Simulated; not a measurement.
# BeKTe2S7, PBE with spin-orbit coupling: a self-consistent calculation at fixed positions

Program: an electronic-structure code (development build), plane waves with its own PAW datasets. The cell is a known structure type with other elements put in, then strained and with its atoms displaced. It was generated, and needn't be a real material.

## Input

Lengths are in Å, energies in eV and positions fractional. Keys for the starting density, mixing and convergence are left out.

```yaml
crystal:
  lattice:
    - [4.503873, 5.023983, -0.022292]
    - [4.566179, -5.079333, 0.192463]
    - [0.807756, 0.134214, -6.517546]
  atoms:
    - { symbol: Be, position: [0.525067, 0.496058, 0.973731] }
    - { symbol: K, position: [0.095897, 0.908495, 0.48091] }
    - { symbol: Te, position: [0.063001, 0.366391, 0.937011] }
    - { symbol: Te, position: [0.646543, 0.965791, 0.074241] }
    - { symbol: S, position: [0.808852, 0.47355, 0.765148] }
    - { symbol: S, position: [0.524121, 0.183619, 0.230722] }
    - { symbol: S, position: [0.495444, 0.86133, 0.788914] }
    - { symbol: S, position: [0.173393, 0.491706, 0.149308] }
    - { symbol: S, position: [0.301745, 0.388725, 0.727865] }
    - { symbol: S, position: [0.622643, 0.663569, 0.284483] }
    - { symbol: S, position: [0.985064, 0.028131, 0.992414] }
kpoints:
  mp_grid: { grid: [3, 3, 3], shift: [0.5, 0.5, 0.5] }
magnetization:
  noncollinear: true
  spin_orbit: true
scf:
  occupations: { method: fermi_dirac }
hamiltonian:
  pseudopotentials: { kind: paw_fr }
  xc: pbe
basis:
  ecutwfc: 420
```

## Result

- Free energy: -21903.3315 eV per cell, -1991.2120 eV per atom (its zero depends on the PAW datasets)
- Energy extrapolated to zero smearing: -21903.2571 eV per cell
- Valence electrons: 85
- k-points at the start of the run: 14
- Spin: spinor wavefunctions, with every site's spin moment under 0.01 μB

Electrons near each atom are the smooth valence density's integral over a sphere (radii in Å: Be 1.31, K 1.40, Te 1.40, S 1.32). The spheres may overlap, only waves up to 11 Å⁻¹ are summed, and the values aren't ionic charges.

| Atom | Electrons |
|---|---|
| Be 1 | 1.46 |
| K 2 | 7.78 |
| Te 3 | 15.43 |
| Te 4 | 14.64 |
| S 5 | 5.34 |
| S 6 | 5.61 |
| S 7 | 5.27 |
| S 8 | 6.14 |
| S 9 | 5.74 |
| S 10 | 5.22 |
| S 11 | 5.54 |

Long-wave Fourier components of the smooth valence density, as its integral over the cell times exp(-iG·r), in electrons:

| h k l | d, Å | Re | Im |
|---|---|---|---|
| 0 1 0 | 6.785 | 2.91 | -4.86 |
| 1 0 0 | 6.671 | 2.94 | 1.74 |
| 0 0 1 | 6.527 | 27.5 | -0.32 |
| 1 -1 0 | 5.048 | -2.89 | 21.3 |
| 1 0 1 | 4.933 | 8.81 | 15.7 |
| 0 1 1 | 4.827 | 4.62 | -21.0 |
| 0 1 -1 | 4.590 | -5.33 | -0.70 |
| 1 1 0 | 4.511 | -17.8 | 2.00 |
| 1 0 -1 | 4.437 | -4.17 | -1.90 |
| 1 -1 1 | 4.077 | -9.98 | 26.6 |
| 1 -1 -1 | 3.914 | -7.51 | 27.4 |
| 1 1 1 | 3.907 | -9.27 | 1.84 |
| 1 1 -1 | 3.541 | -28.7 | 4.50 |
| 0 2 0 | 3.392 | 16.5 | 20.7 |

This state isn't known to be the ground state.
